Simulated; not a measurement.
# Mn2Mo4O8, PBE +U: a self-consistent calculation at fixed positions

Program: an electronic-structure code (development build), plane waves with its own PAW datasets. The cell is a known structure type with other elements put in, at an estimated volume. It was generated, and needn't be a real material.

## Input

Lengths are in Å, energies in eV and positions fractional. Keys for the starting density, mixing and convergence are left out.

```yaml
crystal:
  lattice:
    - [0.0, 4.40455086, 4.40455086]
    - [4.40455086, 0.0, 4.40455086]
    - [4.40455086, 4.40455086, 0.0]
  atoms:
    - { symbol: Mn, position: [0.0, 0.0, 0.0], spin: 4.5 }
    - { symbol: Mn, position: [0.25, 0.25, 0.25], spin: -4.5 }
    - { symbol: Mo, position: [0.625, 0.625, 0.625], spin: 2.0 }
    - { symbol: Mo, position: [0.125, 0.625, 0.625], spin: -2.0 }
    - { symbol: Mo, position: [0.625, 0.625, 0.125], spin: 2.0 }
    - { symbol: Mo, position: [0.625, 0.125, 0.625], spin: -2.0 }
    - { symbol: O, position: [0.389, 0.389, 0.389] }
    - { symbol: O, position: [0.417, 0.861, 0.861] }
    - { symbol: O, position: [0.389, 0.389, 0.833] }
    - { symbol: O, position: [0.861, 0.417, 0.861] }
    - { symbol: O, position: [0.833, 0.389, 0.389] }
    - { symbol: O, position: [0.861, 0.861, 0.861] }
    - { symbol: O, position: [0.389, 0.833, 0.389] }
    - { symbol: O, position: [0.861, 0.861, 0.417] }
kpoints:
  mp_grid: { grid: [4, 4, 4], shift: [0.0, 0.0, 0.0] }
magnetization:
  spin_polarized: true
scf:
  occupations: { method: tetrahedron }
hamiltonian:
  pseudopotentials: { kind: paw }
  xc: pbe
  hubbard:
    projectors: all-electron-ortho-atomic
    sites:
      - { species: Mn, l: d, u_eff: 3.23 }
      - { species: Mo, l: d, u_eff: 1.64 }
basis:
  ecutwfc: 420
```

## Result

- Free energy: -32153.8455 eV per cell, -2296.7032 eV per atom (its zero depends on the PAW datasets)
- Valence electrons: 134
- k-points at the start of the run: 18
- Spin: collinear
- Total spin moment of the cell: about 0.0 μB

Electrons near each atom are the smooth valence density's integral over a sphere (radii in Å: Mn 1.40, Mo 1.40, O 0.95). The spheres may overlap, only waves up to 11 Å⁻¹ are summed, and the values aren't ionic charges. The spin moments are the program's own, from other spheres that don't overlap.

| Atom | Electrons | Spin moment, μB |
|---|---|---|
| Mn 1 | 14.05 | 4.10 |
| Mn 2 | 14.05 | -4.10 |
| Mo 3 | 13.01 | 1.57 |
| Mo 4 | 13.01 | -1.57 |
| Mo 5 | 13.01 | 1.57 |
| Mo 6 | 13.01 | -1.57 |
| O 7 | 5.79 | -0.05 |
| O 8 | 5.79 | 0.05 |
| O 9 | 5.79 | -0.05 |
| O 10 | 5.79 | 0.05 |
| O 11 | 5.79 | 0.01 |
| O 12 | 5.79 | -0.01 |
| O 13 | 5.79 | 0.01 |
| O 14 | 5.79 | -0.01 |

Long-wave Fourier components of the smooth valence density, as its integral over the cell times exp(-iG·r), in electrons:

| h k l | d, Å | Re | Im |
|---|---|---|---|
| 0 0 1 | 5.086 | -6.88 | 6.88 |
| 0 1 0 | 5.086 | -6.88 | 6.88 |
| 1 0 0 | 5.086 | -6.88 | 6.88 |
| 1 1 1 | 5.086 | -6.88 | -6.88 |
| 0 1 -1 | 3.115 | 22.1 | 0.00 |
| 1 0 -1 | 3.115 | 22.1 | 0.00 |
| 1 1 2 | 3.115 | 22.1 | 0.00 |
| 1 2 1 | 3.115 | 22.1 | 0.00 |
| 1 -1 0 | 3.115 | 22.1 | 0.00 |
| 2 1 1 | 3.115 | 22.1 | 0.00 |
| 0 1 2 | 2.656 | 18.1 | 18.1 |
| 0 2 1 | 2.656 | 18.1 | 18.1 |
| 1 0 2 | 2.656 | 18.1 | 18.1 |
| 1 1 -1 | 2.656 | 18.1 | -18.1 |

This state isn't known to be the ground state.
